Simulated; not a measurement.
# InP, HSE06: a self-consistent calculation at fixed positions

Program: an electronic-structure code (development build), plane waves with its own PAW datasets. The cell is a known structure type with other elements put in, at an estimated volume. It was generated, and needn't be a real material.

## Input

Lengths are in Å, energies in eV and positions fractional. Keys for the starting density, mixing and convergence are left out.

```yaml
crystal:
  lattice:
    - [0.0, 2.979166, 2.979166]
    - [2.979166, 0.0, 2.979166]
    - [2.979166, 2.979166, 0.0]
  atoms:
    - { symbol: In, position: [0.0, 0.0, 0.0] }
    - { symbol: P, position: [0.25, 0.25, 0.25] }
kpoints:
  mp_grid: { grid: [3, 3, 3], shift: [0, 0, 0] }
magnetization:
  spin_polarized: false
scf:
  occupations: { method: fermi_dirac }
hamiltonian:
  pseudopotentials: { kind: paw }
  xc: hse06
basis:
  ecutwfc: 420
```

## Result

The hybrid ran on the mesh above. Its free energy and density were then corrected to a 5×5×5 mesh, by adding the change that a PBE run showed between the two meshes.

- Free energy: -6358.5035 eV per cell, -3179.2517 eV per atom (its zero depends on the PAW datasets)
- Valence electrons: 18
- k-points at the start of the run: 4
- Spin: not polarised

Electrons near each atom are the smooth valence density's integral over a sphere (radii in Å: In 1.40, P 1.39). The spheres may overlap, only waves up to 11 Å⁻¹ are summed, and the values aren't ionic charges.

| Atom | Electrons |
|---|---|
| In 1 | 11.49 |
| P 2 | 4.54 |

Long-wave Fourier components of the smooth valence density, as its integral over the cell times exp(-iG·r), in electrons:

| h k l | d, Å | Re | Im |
|---|---|---|---|
| 0 0 1 | 3.440 | 8.40 | -2.38 |
| 0 1 0 | 3.440 | 8.40 | -2.38 |
| 1 0 0 | 3.440 | 8.40 | -2.38 |
| 1 1 1 | 3.440 | 8.40 | 2.38 |
| 0 1 1 | 2.979 | 5.75 | 0.00 |
| 1 0 1 | 2.979 | 5.75 | 0.00 |
| 1 1 0 | 2.979 | 5.75 | 0.00 |
| 0 1 -1 | 2.107 | 5.56 | 0.00 |
| 1 0 -1 | 2.107 | 5.56 | 0.00 |
| 1 1 2 | 2.107 | 5.56 | 0.00 |
| 1 2 1 | 2.107 | 5.56 | 0.00 |
| 1 -1 0 | 2.107 | 5.56 | 0.00 |
| 2 1 1 | 2.107 | 5.56 | 0.00 |
| 0 1 2 | 1.796 | 4.00 | -0.02 |

This state isn't known to be the ground state.
